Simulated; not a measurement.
# Nb2Br8, r2SCAN: a self-consistent calculation at fixed positions

Program: an electronic-structure code (development build), plane waves with its own PAW datasets. The cell matches entry 7702079 of the Crystallography Open Database, at 0.993 times its volume per atom.

## Input

Lengths are in Å, energies in eV and positions fractional. Keys for the starting density, mixing and convergence are left out.

```yaml
crystal:
  lattice:
    - [0.0, 7.165336, 0.0]
    - [4.115641, -3.582668, 4.666891]
    - [4.476158, 3.582668, -4.666891]
  atoms:
    - { symbol: Nb, position: [0.2168, 0.0, 0.0] }
    - { symbol: Nb, position: [0.7832, 0.0, 0.0] }
    - { symbol: Br, position: [0.2175, 0.2574, 0.8224] }
    - { symbol: Br, position: [0.7825, 0.7426, 0.1776] }
    - { symbol: Br, position: [0.29182, 0.74746, 0.69362] }
    - { symbol: Br, position: [0.23798, 0.25254, 0.30638] }
    - { symbol: Br, position: [0.70818, 0.25254, 0.30638] }
    - { symbol: Br, position: [0.76202, 0.74746, 0.69362] }
    - { symbol: Br, position: [0.6951, 0.2212, 0.831] }
    - { symbol: Br, position: [0.3049, 0.7788, 0.169] }
kpoints:
  mp_grid: { grid: [3, 3, 3], shift: [0.0, 0.5, 0.0] }
magnetization:
  spin_polarized: false
scf:
  occupations: { method: gaussian, width: 0.0107 }
  lower_state_search: "off"
hamiltonian:
  pseudopotentials: { kind: paw }
  xc: r2scan
basis:
  ecutwfc: 500
```

## Result

- Free energy: -31480.6403 eV per cell, -3148.0640 eV per atom (its zero depends on the PAW datasets)
- Energy extrapolated to zero smearing: -31480.6403 eV per cell
- Valence electrons: 82
- k-points at the start of the run: 10
- Spin: not polarised

Electrons near each atom are the smooth valence density's integral over a sphere (radii in Å: Nb 1.40, Br 1.40). The spheres may overlap, only waves up to 11 Å⁻¹ are summed, and the values aren't ionic charges.

| Atom | Electrons |
|---|---|
| Nb 1 | 11.22 |
| Nb 2 | 11.22 |
| Br 3 | 6.16 |
| Br 4 | 6.16 |
| Br 5 | 6.13 |
| Br 6 | 6.13 |
| Br 7 | 6.13 |
| Br 8 | 6.13 |
| Br 9 | 6.13 |
| Br 10 | 6.13 |

Long-wave Fourier components of the smooth valence density, as its integral over the cell times exp(-iG·r), in electrons:

| h k l | d, Å | Re | Im |
|---|---|---|---|
| 0 0 1 | 6.444 | 24.4 | 0.00 |
| 0 1 0 | 6.201 | 22.7 | 0.00 |
| 1 0 0 | 5.684 | 0.85 | 0.00 |
| 1 -1 1 | 5.684 | 0.85 | 0.00 |
| 1 0 1 | 5.501 | 4.26 | 0.00 |
| 1 -1 0 | 5.501 | 4.26 | 0.00 |
| 0 1 -1 | 4.667 | 20.9 | 0.00 |
| 0 1 1 | 4.293 | 17.2 | 0.00 |
| 1 0 -1 | 3.603 | 3.10 | 0.00 |
| 1 -1 2 | 3.603 | 3.10 | 0.00 |
| 2 -1 1 | 3.583 | -13.9 | 0.00 |
| 1 1 0 | 3.516 | 2.22 | 0.00 |
| 1 -2 1 | 3.516 | 2.22 | 0.00 |
| 1 0 2 | 3.465 | 4.51 | 0.00 |

This state isn't known to be the ground state.
